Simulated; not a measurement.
# Ca2N4H8, r2SCAN: a self-consistent calculation at fixed positions

Program: an electronic-structure code (development build), plane waves with its own PAW datasets. The cell is a known structure type with other elements put in, at an estimated volume. It was generated, and needn't be a real material.

## Input

Lengths are in Å, energies in eV and positions fractional. Keys for the starting density, mixing and convergence are left out.

```yaml
crystal:
  lattice:
    - [0.0, 5.270095, 0.0]
    - [5.270095, 0.0, 0.0]
    - [2.635047, 2.635047, -5.273962]
  atoms:
    - { symbol: Ca, position: [0.0, 0.0, 0.0] }
    - { symbol: Ca, position: [0.75, 0.25, 0.5] }
    - { symbol: "N", position: [0.24, 0.24, 0.52] }
    - { symbol: "N", position: [0.99, 0.49, 0.02] }
    - { symbol: "N", position: [0.51, 0.01, 0.98] }
    - { symbol: "N", position: [0.76, 0.76, 0.48] }
    - { symbol: H, position: [0.86, 0.7, 0.6] }
    - { symbol: H, position: [0.45, 0.79, 0.1] }
    - { symbol: H, position: [0.54, 0.7, 0.6] }
    - { symbol: H, position: [0.45, 0.11, 0.1] }
    - { symbol: H, position: [0.89, 0.55, 0.9] }
    - { symbol: H, position: [0.3, 0.14, 0.4] }
    - { symbol: H, position: [0.21, 0.55, 0.9] }
    - { symbol: H, position: [0.3, 0.46, 0.4] }
kpoints:
  mp_grid: { grid: [4, 4, 4], shift: [0.0, 0.0, 0.5] }
magnetization:
  spin_polarized: false
scf:
  occupations: { method: fermi_dirac, width: 0.0952 }
  lower_state_search: "off"
hamiltonian:
  pseudopotentials: { kind: paw }
  xc: r2scan
basis:
  ecutwfc: 500
```

## Result

- Free energy: -5319.3116 eV per cell, -379.9508 eV per atom (its zero depends on the PAW datasets)
- Energy extrapolated to zero smearing: -5319.3116 eV per cell
- Valence electrons: 48
- k-points at the start of the run: 11
- Spin: not polarised

Electrons near each atom are the smooth valence density's integral over a sphere (radii in Å: Ca 1.40, N 1.02, H 0.66). The spheres may overlap, only waves up to 11 Å⁻¹ are summed, and the values aren't ionic charges.

| Atom | Electrons |
|---|---|
| Ca 1 | 8.40 |
| Ca 2 | 8.40 |
| N 3 | 5.19 |
| N 4 | 5.19 |
| N 5 | 5.19 |
| N 6 | 5.19 |
| H 7 | 0.91 |
| H 8 | 0.91 |
| H 9 | 0.91 |
| H 10 | 0.91 |
| H 11 | 0.91 |
| H 12 | 0.91 |
| H 13 | 0.91 |
| H 14 | 0.91 |

Long-wave Fourier components of the smooth valence density, as its integral over the cell times exp(-iG·r), in electrons:

| h k l | d, Å | Re | Im |
|---|---|---|---|
| 0 1 0 | 4.714 | 6.79 | -6.79 |
| 0 1 1 | 4.714 | 6.79 | 6.79 |
| 1 0 0 | 4.714 | 6.79 | 6.79 |
| 1 0 1 | 4.714 | 6.79 | -6.79 |
| 1 1 0 | 3.043 | -4.93 | 0.00 |
| 1 1 2 | 3.043 | -4.93 | 0.00 |
| 1 -1 1 | 3.043 | -4.93 | 0.00 |
| 1 -1 -1 | 3.043 | -4.93 | 0.00 |
| 1 0 2 | 2.925 | 5.26 | 5.26 |
| 0 1 2 | 2.925 | 5.26 | -5.26 |
| 0 1 -1 | 2.925 | 5.26 | 5.26 |
| 1 0 -1 | 2.925 | 5.26 | -5.26 |
| 0 0 2 | 2.637 | 23.4 | 0.00 |
| 0 2 1 | 2.635 | 23.8 | 0.00 |

This state isn't known to be the ground state.
